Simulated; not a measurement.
# Mg4Se3, B3LYP5: a self-consistent calculation at fixed positions

Program: an electronic-structure code (development build), plane waves with its own PAW datasets. The cell is a crystal's, with a point defect. It was generated, and needn't be a real material.

## Input

Lengths are in Å, energies in eV and positions fractional. Keys for the starting density, mixing and convergence are left out.

```yaml
crystal:
  lattice:
    - [-2.748465, 2.750027, 5.497591]
    - [2.750201, -2.750091, 5.498491]
    - [2.749444, 2.75017, 0.000418]
  atoms:
    - { symbol: Mg, position: [0.985362, 0.014313, 0.975389] }
    - { symbol: Mg, position: [0.014492, 0.48635, 0.479135] }
    - { symbol: Mg, position: [0.498755, 0.997455, 0.53672] }
    - { symbol: Mg, position: [0.483552, 0.480988, 0.969629] }
    - { symbol: Se, position: [0.217913, 0.273543, 0.877451] }
    - { symbol: Se, position: [0.219001, 0.777896, 0.55519] }
    - { symbol: Se, position: [0.777812, 0.742446, 0.058495] }
kpoints:
  mp_grid: { grid: [2, 2, 3], shift: [0, 0, 0] }
magnetization:
  spin_polarized: false
scf:
  occupations: { method: cold, width: 0.0587 }
hamiltonian:
  pseudopotentials: { kind: paw }
  xc: b3lyp5
basis:
  ecutwfc: 420
```

## Result

The hybrid ran on the mesh above. Its free energy and density were then corrected to a 3×3×5 mesh, by adding the change that a BLYP run showed between the two meshes.

- Free energy: -24136.6200 eV per cell, -3448.0886 eV per atom (its zero depends on the PAW datasets)
- Valence electrons: 88
- k-points at the start of the run: 8
- Spin: not polarised

Electrons near each atom are the smooth valence density's integral over a sphere (radii in Å: Mg 1.40, Se 1.40). The spheres may overlap, only waves up to 11 Å⁻¹ are summed, and the values aren't ionic charges.

| Atom | Electrons |
|---|---|
| Mg 1 | 8.89 |
| Mg 2 | 9.11 |
| Mg 3 | 8.77 |
| Mg 4 | 8.74 |
| Se 5 | 15.33 |
| Se 6 | 15.21 |
| Se 7 | 15.16 |

Long-wave Fourier components of the smooth valence density, as its integral over the cell times exp(-iG·r), in electrons:

| h k l | d, Å | Re | Im |
|---|---|---|---|
| 0 1 0 | 6.350 | -0.25 | 12.0 |
| 1 0 0 | 6.349 | 8.26 | -15.1 |
| 1 1 0 | 5.498 | -14.1 | 3.13 |
| 0 0 1 | 3.889 | 9.03 | 12.1 |
| 1 -1 0 | 3.889 | 12.3 | -0.40 |
| 1 0 1 | 3.317 | 17.5 | 12.7 |
| 0 1 -1 | 3.317 | -12.0 | -11.3 |
| 0 1 1 | 3.316 | 5.09 | -7.15 |
| 1 2 0 | 3.316 | 2.48 | 8.57 |
| 1 0 -1 | 3.316 | -14.7 | 15.2 |
| 2 1 0 | 3.315 | -3.66 | -11.8 |
| 1 1 1 | 3.175 | -0.56 | 4.17 |
| 0 2 0 | 3.175 | -4.69 | 8.16 |
| 1 1 -1 | 3.175 | -1.79 | 0.67 |

This state isn't known to be the ground state.
